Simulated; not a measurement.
# KCs, r2SCAN: a self-consistent calculation at fixed positions

Program: an electronic-structure code (development build), plane waves with its own PAW datasets. The system is an isolated atom, molecule or cluster in a periodic box.

## Input

Lengths are in Å, energies in eV and positions fractional. Keys for the starting density, mixing and convergence are left out.

```yaml
crystal:
  lattice:
    - [14.425398, 0.0, 0.0]
    - [0.0, 12.02648, 0.0]
    - [0.0, 0.0, 13.983093]
  atoms:
    - { symbol: K, position: [0.495834, 0.691614, 0.355925] }
    - { symbol: Cs, position: [0.77191, 0.470937, 0.616395] }
kpoints:
  mp_grid: { grid: [1, 1, 1], shift: [0.0, 0.0, 0.0] }
magnetization:
  spin_polarized: false
scf:
  occupations: { method: fermi_dirac }
  lower_state_search: "off"
hamiltonian:
  pseudopotentials: { kind: paw }
  xc: r2scan
basis:
  ecutwfc: 500
```

## Result

- Free energy: -7227.0175 eV per cell, -3613.5087 eV per atom (its zero depends on the PAW datasets)
- Energy extrapolated to zero smearing: -7226.9792 eV per cell
- Valence electrons: 18
- k-points at the start of the run: 1
- Spin: not polarised

Electrons near each atom are the smooth valence density's integral over a sphere (radii in Å: K 1.40, Cs 1.40). The spheres may overlap, only waves up to 11 Å⁻¹ are summed, and the values aren't ionic charges.

| Atom | Electrons |
|---|---|
| K 1 | 7.78 |
| Cs 2 | 6.65 |

Long-wave Fourier components of the smooth valence density, as its integral over the cell times exp(-iG·r), in electrons:

| h k l | d, Å | Re | Im |
|---|---|---|---|
| 1 0 0 | 14.425 | -7.63 | 8.11 |
| 0 0 1 | 13.983 | -11.6 | -1.29 |
| 0 1 0 | 12.027 | -11.0 | 6.51 |
| 1 0 1 | 10.040 | -0.73 | 1.41 |
| 1 0 -1 | 10.040 | 9.64 | -12.8 |
| 1 1 0 | 9.237 | 3.46 | -15.1 |
| 1 -1 0 | 9.237 | 0.59 | 0.41 |
| 0 1 1 | 9.118 | 14.2 | -6.35 |
| 0 1 -1 | 9.118 | 0.65 | -1.14 |
| 1 1 1 | 7.707 | -3.02 | 7.75 |
| 1 1 -1 | 7.707 | -1.20 | 12.0 |
| 1 -1 1 | 7.707 | 10.1 | -3.05 |
| 1 -1 -1 | 7.707 | -10.4 | 4.10 |
| 2 0 0 | 7.213 | 0.96 | 2.10 |

This state isn't known to be the ground state.
